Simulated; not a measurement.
# Au2O2KAs, PBE with spin-orbit coupling: a self-consistent calculation at fixed positions

Program: an electronic-structure code (development build), plane waves with its own PAW datasets. The cell is a known structure type with other elements put in, then strained and with its atoms displaced. It was generated, and needn't be a real material.

## Input

Lengths are in Å, energies in eV and positions fractional. Keys for the starting density, mixing and convergence are left out.

```yaml
crystal:
  lattice:
    - [1.282929, -4.105268, -0.013639]
    - [0.046294, 2.275516, -3.730342]
    - [5.667109, 4.210616, -0.008681]
  atoms:
    - { symbol: Au, position: [0.375445, 0.621175, 0.048245] }
    - { symbol: Au, position: [0.708662, 0.399897, 0.922851] }
    - { symbol: O, position: [0.097726, 0.875407, 0.283847] }
    - { symbol: O, position: [0.922303, 0.090682, 0.695161] }
    - { symbol: K, position: [0.491568, 0.482975, 0.49395] }
    - { symbol: As, position: [0.995393, 0.974746, 0.993906] }
kpoints:
  mp_grid: { grid: [5, 5, 3], shift: [0.5, 0.0, 0.5] }
magnetization:
  noncollinear: true
  spin_orbit: true
scf:
  occupations: { method: fermi_dirac, width: 0.1443 }
hamiltonian:
  pseudopotentials: { kind: paw_fr }
  xc: pbe
basis:
  ecutwfc: 420
```

## Result

- Free energy: -33898.2487 eV per cell, -5649.7081 eV per atom (its zero depends on the PAW datasets)
- Energy extrapolated to zero smearing: -33898.1792 eV per cell
- Valence electrons: 74
- k-points at the start of the run: 38
- Spin: spinor wavefunctions, with every site's spin moment under 0.01 μB

Electrons near each atom are the smooth valence density's integral over a sphere (radii in Å: Au 1.40, O 0.95, K 1.40, As 1.40). The spheres may overlap, only waves up to 11 Å⁻¹ are summed, and the values aren't ionic charges.

| Atom | Electrons |
|---|---|
| Au 1 | 18.17 |
| Au 2 | 18.19 |
| O 3 | 5.53 |
| O 4 | 5.50 |
| K 5 | 7.90 |
| As 6 | 14.93 |

Long-wave Fourier components of the smooth valence density, as its integral over the cell times exp(-iG·r), in electrons:

| h k l | d, Å | Re | Im |
|---|---|---|---|
| 0 0 1 | 6.541 | 33.7 | 2.85 |
| 0 1 0 | 3.735 | -8.10 | 3.37 |
| 1 -1 -1 | 3.692 | -0.98 | 0.94 |
| 1 0 0 | 3.664 | 0.62 | 3.02 |
| 0 1 1 | 3.551 | 7.81 | 3.34 |
| 1 0 -1 | 3.526 | 16.0 | 0.84 |
| 1 -1 0 | 3.468 | 15.2 | -1.36 |
| 0 0 2 | 3.270 | 25.4 | 3.37 |
| 1 -1 -2 | 3.011 | -9.73 | 6.50 |
| 0 1 -1 | 3.004 | -14.4 | 4.76 |
| 1 0 1 | 2.945 | -9.71 | 4.28 |
| 1 0 -2 | 2.741 | 1.43 | -1.10 |
| 0 1 2 | 2.735 | -5.55 | -0.86 |
| 1 -1 1 | 2.675 | 0.99 | -0.39 |

This state isn't known to be the ground state.
